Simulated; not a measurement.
# CaF6Pd, r2SCAN: a self-consistent calculation at fixed positions

Program: an electronic-structure code (development build), plane waves with its own PAW datasets. The cell matches entry 1537399 of the Crystallography Open Database, at 1.018 times its volume per atom.

## Input

Lengths are in Å, energies in eV and positions fractional. Keys for the starting density, mixing and convergence are left out.

```yaml
crystal:
  lattice:
    - [2.61067474, 1.50726979, 4.89270628]
    - [-2.61067474, 1.50726979, 4.89270628]
    - [0.0, -3.01454965, 4.89270628]
  atoms:
    - { symbol: Ca, position: [0.5, 0.5, 0.5] }
    - { symbol: F, position: [0.249, 0.636, 0.905] }
    - { symbol: F, position: [0.905, 0.249, 0.636] }
    - { symbol: F, position: [0.636, 0.905, 0.249] }
    - { symbol: F, position: [0.751, 0.364, 0.095] }
    - { symbol: F, position: [0.095, 0.751, 0.364] }
    - { symbol: F, position: [0.364, 0.095, 0.751] }
    - { symbol: Pd, position: [0.0, 0.0, 0.0] }
kpoints:
  mp_grid: { grid: [4, 4, 4], shift: [0.0, 0.0, 0.0] }
magnetization:
  spin_polarized: false
scf:
  occupations: { method: fermi_dirac }
  lower_state_search: "off"
hamiltonian:
  pseudopotentials: { kind: paw }
  xc: r2scan
basis:
  ecutwfc: 500
```

## Result

- Free energy: -13668.5935 eV per cell, -1708.5742 eV per atom (its zero depends on the PAW datasets)
- Energy extrapolated to zero smearing: -13668.5935 eV per cell
- Valence electrons: 70
- k-points at the start of the run: 14
- Spin: not polarised

Electrons near each atom are the smooth valence density's integral over a sphere (radii in Å: Ca 1.40, F 0.96, Pd 1.40). The spheres may overlap, only waves up to 11 Å⁻¹ are summed, and the values aren't ionic charges.

| Atom | Electrons |
|---|---|
| Ca 1 | 8.57 |
| F 2 | 6.74 |
| F 3 | 6.74 |
| F 4 | 6.74 |
| F 5 | 6.74 |
| F 6 | 6.74 |
| F 7 | 6.74 |
| Pd 8 | 18.15 |

Long-wave Fourier components of the smooth valence density, as its integral over the cell times exp(-iG·r), in electrons:

| h k l | d, Å | Re | Im |
|---|---|---|---|
| 1 1 1 | 4.893 | 16.8 | 0.00 |
| 0 0 1 | 4.321 | 9.02 | 0.00 |
| 0 1 0 | 4.321 | 9.02 | 0.00 |
| 1 0 0 | 4.321 | 9.02 | 0.00 |
| 0 1 1 | 3.850 | 24.0 | 0.00 |
| 1 1 0 | 3.850 | 24.0 | 0.00 |
| 1 0 1 | 3.850 | 24.0 | 0.00 |
| 1 1 2 | 2.849 | 13.4 | 0.00 |
| 1 2 1 | 2.849 | 13.4 | 0.00 |
| 2 1 1 | 2.849 | 13.4 | 0.00 |
| 1 0 -1 | 2.611 | 0.66 | 0.00 |
| 0 1 -1 | 2.611 | 0.66 | 0.00 |
| 1 -1 0 | 2.611 | 0.66 | 0.00 |
| 1 2 2 | 2.462 | 4.71 | 0.00 |

This state isn't known to be the ground state.
